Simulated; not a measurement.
# PtK2Cl6, r2SCAN: a self-consistent calculation at fixed positions

Program: an electronic-structure code (development build), plane waves with its own PAW datasets. The cell is strained, with displaced atoms. It was generated, and needn't be a real material.

## Input

Lengths are in Å, energies in eV and positions fractional. Keys for the starting density, mixing and convergence are left out.

```yaml
crystal:
  lattice:
    - [-0.094105, 4.740589, 4.875745]
    - [4.884292, -0.084312, 4.865952]
    - [4.915214, 4.761717, -0.115233]
  atoms:
    - { symbol: Pt, position: [0.992378, 0.979862, 0.996619] }
    - { symbol: K, position: [0.25237, 0.236824, 0.260363] }
    - { symbol: K, position: [0.759118, 0.750267, 0.753378] }
    - { symbol: Cl, position: [0.762127, 0.234982, 0.2524] }
    - { symbol: Cl, position: [0.20786, 0.766606, 0.257806] }
    - { symbol: Cl, position: [0.226572, 0.775275, 0.755388] }
    - { symbol: Cl, position: [0.752225, 0.248675, 0.73992] }
    - { symbol: Cl, position: [0.22628, 0.235336, 0.767297] }
    - { symbol: Cl, position: [0.771545, 0.787273, 0.219742] }
kpoints:
  mp_grid: { grid: [3, 3, 3], shift: [0.0, 0.5, 0.5] }
magnetization:
  spin_polarized: false
scf:
  occupations: { method: fermi_dirac }
  lower_state_search: "off"
hamiltonian:
  pseudopotentials: { kind: paw }
  xc: r2scan
basis:
  ecutwfc: 500
```

## Result

- Free energy: -22134.7629 eV per cell, -2459.4181 eV per atom (its zero depends on the PAW datasets)
- Energy extrapolated to zero smearing: -22134.7628 eV per cell
- Valence electrons: 78
- k-points at the start of the run: 14
- Spin: not polarised

Electrons near each atom are the smooth valence density's integral over a sphere (radii in Å: Pt 1.40, K 1.40, Cl 1.28). The spheres may overlap, only waves up to 11 Å⁻¹ are summed, and the values aren't ionic charges.

| Atom | Electrons |
|---|---|
| Pt 1 | 17.41 |
| K 2 | 7.79 |
| K 3 | 7.79 |
| Cl 4 | 6.17 |
| Cl 5 | 6.26 |
| Cl 6 | 6.32 |
| Cl 7 | 6.21 |
| Cl 8 | 6.23 |
| Cl 9 | 6.55 |

Long-wave Fourier components of the smooth valence density, as the integral over the cell of the density times exp(-iG·r), in electrons:

| h k l | d, Å | Re | Im |
|---|---|---|---|
| 0 0 1 | 5.707 | 16.1 | 0.42 |
| 1 0 0 | 5.673 | 20.1 | 0.99 |
| 0 1 0 | 5.663 | 19.7 | 1.58 |
| 1 1 1 | 5.532 | 16.6 | 2.82 |
| 0 1 1 | 4.945 | 11.5 | 2.05 |
| 1 1 0 | 4.926 | 11.8 | 4.01 |
| 1 0 1 | 4.792 | 11.4 | 1.28 |
| 1 0 -1 | 3.536 | 15.1 | 1.14 |
| 0 1 -1 | 3.473 | 15.1 | 3.53 |
| 1 -1 0 | 3.465 | 15.3 | -3.17 |
| 1 2 1 | 3.446 | 14.6 | 5.33 |
| 1 1 2 | 3.419 | 14.4 | 1.44 |
| 2 1 1 | 3.398 | 14.8 | 0.59 |
| 1 1 -1 | 3.000 | 7.42 | 1.92 |

This state isn't known to be the ground state.
